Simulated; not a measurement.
# Ba3As4Li3, a composed functional: a self-consistent calculation at fixed positions

Program: an electronic-structure code (development build), plane waves with its own PAW datasets. The cell is a crystal's, with a point defect. It was generated, and needn't be a real material.

## Input

Lengths are in Å, energies in eV and positions fractional. Keys for the starting density, mixing and convergence are left out.

```yaml
crystal:
  lattice:
    - [-0.039213, 6.98542, -0.220508]
    - [4.870718, -0.025711, 0.107159]
    - [2.237553, 3.720282, -7.820138]
  atoms:
    - { symbol: Ba, position: [0.973944, 0.972997, 0.011723] }
    - { symbol: Ba, position: [0.636012, 0.150244, 0.73974] }
    - { symbol: Ba, position: [0.411829, 0.956368, 0.225623] }
    - { symbol: As, position: [0.682192, 0.481688, 0.009352] }
    - { symbol: As, position: [0.318003, 0.51434, 0.994279] }
    - { symbol: As, position: [0.211683, 0.198694, 0.5731] }
    - { symbol: As, position: [0.753063, 0.767628, 0.411419] }
    - { symbol: Li, position: [0.577835, 0.322288, 0.375576] }
    - { symbol: Li, position: [0.366114, 0.719284, 0.660752] }
    - { symbol: Li, position: [0.986805, 0.700581, 0.626262] }
kpoints:
  mp_grid: { grid: [3, 4, 3], shift: [0.5, 0.5, 0.0] }
magnetization:
  spin_polarized: false
scf:
  occupations: { method: fermi_dirac }
  lower_state_search: "off"
hamiltonian:
  pseudopotentials: { kind: paw }
  xc: { exchange: { b88: 0.74, slater: 0.26 }, correlation: pbe }
basis:
  ecutwfc: 420
```

## Result

- Free energy: -37668.7064 eV per cell, -3766.8706 eV per atom (its zero depends on the PAW datasets)
- Energy extrapolated to zero smearing: -37668.6232 eV per cell
- Valence electrons: 99
- k-points at the start of the run: 18
- Spin: not polarised

Electrons near each atom are the smooth valence density's integral over a sphere (radii in Å: Ba 1.40, As 1.40, Li 1.40). The spheres may overlap, only waves up to 11 Å⁻¹ are summed, and the values aren't ionic charges.

| Atom | Electrons |
|---|---|
| Ba 1 | 7.42 |
| Ba 2 | 7.39 |
| Ba 3 | 7.44 |
| As 4 | 14.11 |
| As 5 | 13.99 |
| As 6 | 13.99 |
| As 7 | 13.95 |
| Li 8 | 2.85 |
| Li 9 | 2.71 |
| Li 10 | 2.56 |

Long-wave Fourier components of the smooth valence density, as its integral over the cell times exp(-iG·r), in electrons:

| h k l | d, Å | Re | Im |
|---|---|---|---|
| 0 0 1 | 7.746 | 7.11 | 0.20 |
| 1 0 1 | 6.513 | 0.17 | 4.80 |
| 1 0 0 | 6.217 | -13.0 | 2.80 |
| 0 1 0 | 4.703 | -6.25 | 0.31 |
| 0 1 1 | 4.585 | -8.20 | -1.32 |
| 1 0 2 | 4.280 | -14.9 | -5.13 |
| 1 0 -1 | 4.032 | -15.1 | -2.98 |
| 1 -1 0 | 4.008 | 24.5 | -4.40 |
| 1 1 1 | 3.975 | 28.0 | 9.34 |
| 0 0 2 | 3.873 | 29.6 | -4.04 |
| 1 -1 1 | 3.670 | -9.58 | -1.25 |
| 0 1 -1 | 3.623 | -31.5 | 0.84 |
| 1 1 0 | 3.538 | -4.49 | 0.05 |
| 1 1 2 | 3.535 | -2.42 | -3.82 |

This state isn't known to be the ground state.
